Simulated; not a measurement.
# Pb2O4Hf2Se8, PBE: a self-consistent calculation at fixed positions

Program: an electronic-structure code (development build), plane waves with its own PAW datasets. The cell is a known structure type with other elements put in, at an estimated volume. It was generated, and needn't be a real material.

## Input

Lengths are in Å, energies in eV and positions fractional. Keys for the starting density, mixing and convergence are left out.

```yaml
crystal:
  lattice:
    - [0.0, 7.974753, 0.0]
    - [7.505982, -3.987376, 0.0]
    - [2.150133, 0.0, -6.201876]
  atoms:
    - { symbol: Pb, position: [0.62245, 0.0, 0.75] }
    - { symbol: Pb, position: [0.37755, 0.0, 0.25] }
    - { symbol: O, position: [0.62211, 0.4962, 0.77141] }
    - { symbol: O, position: [0.12591, 0.5038, 0.72859] }
    - { symbol: O, position: [0.37789, 0.5038, 0.22859] }
    - { symbol: O, position: [0.87409, 0.4962, 0.27141] }
    - { symbol: Hf, position: [0.12311, 0.0, 0.75] }
    - { symbol: Hf, position: [0.87689, 0.0, 0.25] }
    - { symbol: Se, position: [0.20173, 0.19744, 0.99644] }
    - { symbol: Se, position: [0.00429, 0.80256, 0.50356] }
    - { symbol: Se, position: [0.79827, 0.80256, 0.00356] }
    - { symbol: Se, position: [0.99571, 0.19744, 0.49644] }
    - { symbol: Se, position: [0.45103, 0.21746, 0.5331] }
    - { symbol: Se, position: [0.23357, 0.78254, 0.9669] }
    - { symbol: Se, position: [0.54897, 0.78254, 0.4669] }
    - { symbol: Se, position: [0.76643, 0.21746, 0.0331] }
kpoints:
  mp_grid: { grid: [3, 3, 3], shift: [0.0, 0.0, 0.5] }
magnetization:
  spin_polarized: false
scf:
  occupations: { method: fermi_dirac, width: 0.015 }
  lower_state_search: "off"
hamiltonian:
  pseudopotentials: { kind: paw }
  xc: pbe
basis:
  ecutwfc: 420
```

## Result

- Free energy: -101262.5377 eV per cell, -6328.9086 eV per atom (its zero depends on the PAW datasets)
- Energy extrapolated to zero smearing: -101262.5302 eV per cell
- Valence electrons: 232
- k-points at the start of the run: 10
- Spin: not polarised

Electrons near each atom are the smooth valence density's integral over a sphere (radii in Å: Pb 1.40, O 0.95, Hf 1.40, Se 1.40). The spheres may overlap, only waves up to 11 Å⁻¹ are summed, and the values aren't ionic charges.

| Atom | Electrons |
|---|---|
| Pb 1 | 11.97 |
| Pb 2 | 11.97 |
| O 3 | 5.16 |
| O 4 | 5.16 |
| O 5 | 5.16 |
| O 6 | 5.16 |
| Hf 7 | 24.32 |
| Hf 8 | 24.32 |
| Se 9 | 15.03 |
| Se 10 | 15.03 |
| Se 11 | 15.03 |
| Se 12 | 15.03 |
| Se 13 | 14.90 |
| Se 14 | 14.90 |
| Se 15 | 14.90 |
| Se 16 | 14.90 |

Long-wave Fourier components of the smooth valence density, as its integral over the cell times exp(-iG·r), in electrons:

| h k l | d, Å | Re | Im |
|---|---|---|---|
| 0 1 0 | 7.092 | 79.7 | 0.00 |
| 1 -1 0 | 6.951 | 29.6 | 0.00 |
| 1 0 0 | 6.951 | 29.6 | 0.00 |
| 1 -1 -1 | 5.048 | -30.9 | 0.00 |
| 1 0 1 | 5.048 | 30.9 | 0.00 |
| 1 -1 1 | 4.298 | 16.6 | 0.00 |
| 1 0 -1 | 4.298 | -16.6 | 0.00 |
| 1 -2 0 | 4.067 | 17.3 | 0.00 |
| 1 1 0 | 4.067 | 17.3 | 0.00 |
| 2 -1 0 | 3.987 | -5.04 | 0.00 |
| 1 -2 -1 | 3.949 | -19.9 | 0.00 |
| 1 1 1 | 3.949 | 19.9 | 0.00 |
| 0 2 0 | 3.546 | -6.07 | 0.00 |
| 2 -2 0 | 3.476 | 1.95 | 0.00 |

This state isn't known to be the ground state.
